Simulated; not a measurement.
# In4Ti2O12W2, PBE +U: a self-consistent calculation at fixed positions

Program: an electronic-structure code (development build), plane waves with its own PAW datasets. The cell is a known structure type with other elements put in, at an estimated volume. It was generated, and needn't be a real material.

## Input

Lengths are in Å, energies in eV and positions fractional. Keys for the starting density, mixing and convergence are left out.

```yaml
crystal:
  lattice:
    - [0.0, 7.76269556, 7.76269556]
    - [3.88134778, 0.0, 3.88134778]
    - [3.88134778, 3.88134778, 0.0]
  atoms:
    - { symbol: In, position: [0.125, 0.25, 0.25] }
    - { symbol: In, position: [0.625, 0.25, 0.25] }
    - { symbol: In, position: [0.375, 0.75, 0.75] }
    - { symbol: In, position: [0.875, 0.75, 0.75] }
    - { symbol: Ti, position: [0.0, 0.0, 0.0] }
    - { symbol: Ti, position: [0.5, 0.0, 0.0] }
    - { symbol: O, position: [0.369, 0.262, 0.262] }
    - { symbol: O, position: [0.869, 0.262, 0.262] }
    - { symbol: O, position: [0.131, 0.738, 0.262] }
    - { symbol: O, position: [0.631, 0.738, 0.262] }
    - { symbol: O, position: [0.131, 0.738, 0.738] }
    - { symbol: O, position: [0.631, 0.738, 0.738] }
    - { symbol: O, position: [0.369, 0.262, 0.738] }
    - { symbol: O, position: [0.869, 0.262, 0.738] }
    - { symbol: O, position: [0.131, 0.262, 0.738] }
    - { symbol: O, position: [0.631, 0.262, 0.738] }
    - { symbol: O, position: [0.369, 0.738, 0.262] }
    - { symbol: O, position: [0.869, 0.738, 0.262] }
    - { symbol: W, position: [0.25, 0.5, 0.5] }
    - { symbol: W, position: [0.75, 0.5, 0.5] }
kpoints:
  mp_grid: { grid: [2, 4, 4], shift: [0.0, 0.0, 0.0] }
magnetization:
  spin_polarized: true
scf:
  occupations: { method: fermi_dirac, width: 0.0161 }
hamiltonian:
  pseudopotentials: { kind: paw }
  xc: pbe
  hubbard:
    projectors: all-electron-ortho-atomic
    sites: [{ species: Ti, l: d, u_eff: 2.64 }]
basis:
  ecutwfc: 420
```

## Result

- Free energy: -54969.7757 eV per cell, -2748.4888 eV per atom (its zero depends on the PAW datasets)
- Energy extrapolated to zero smearing: -54969.7715 eV per cell
- Valence electrons: 176
- k-points at the start of the run: 20 (the crystal's symmetry wasn't imposed)
- Spin: collinear, with every site's spin moment under 0.01 μB

Electrons near each atom are the smooth valence density's integral over a sphere (radii in Å: In 1.40, Ti 1.40, O 0.95, W 1.40). The spheres may overlap, only waves up to 11 Å⁻¹ are summed, and the values aren't ionic charges.

| Atom | Electrons |
|---|---|
| In 1 | 11.37 |
| In 2 | 11.37 |
| In 3 | 11.37 |
| In 4 | 11.37 |
| Ti 5 | 11.34 |
| Ti 6 | 11.34 |
| O 7 | 5.80 |
| O 8 | 5.80 |
| O 9 | 5.80 |
| O 10 | 5.80 |
| O 11 | 5.80 |
| O 12 | 5.80 |
| O 13 | 5.80 |
| O 14 | 5.80 |
| O 15 | 5.80 |
| O 16 | 5.80 |
| O 17 | 5.80 |
| O 18 | 5.80 |
| W 19 | 14.41 |
| W 20 | 14.41 |

Long-wave Fourier components of the smooth valence density, as its integral over the cell times exp(-iG·r), in electrons:

| h k l | d, Å | Re | Im |
|---|---|---|---|
| 0 1 0 | 4.482 | -6.56 | 0.00 |
| 2 0 0 | 4.482 | -6.56 | 0.00 |
| 0 0 1 | 4.482 | -6.56 | 0.00 |
| 2 1 1 | 4.482 | -6.56 | 0.00 |
| 2 1 0 | 3.881 | 19.0 | 0.00 |
| 0 1 1 | 3.881 | 19.0 | 0.00 |
| 2 0 1 | 3.881 | 19.0 | 0.00 |
| 2 -1 0 | 2.744 | 37.5 | 0.00 |
| 2 2 1 | 2.744 | 37.5 | 0.00 |
| 4 1 1 | 2.744 | 37.5 | 0.00 |
| 0 1 -1 | 2.744 | 37.5 | 0.00 |
| 2 0 -1 | 2.744 | 37.5 | 0.00 |
| 2 1 2 | 2.744 | 37.5 | 0.00 |
| 0 2 1 | 2.341 | 2.09 | 0.00 |

This state isn't known to be the ground state.
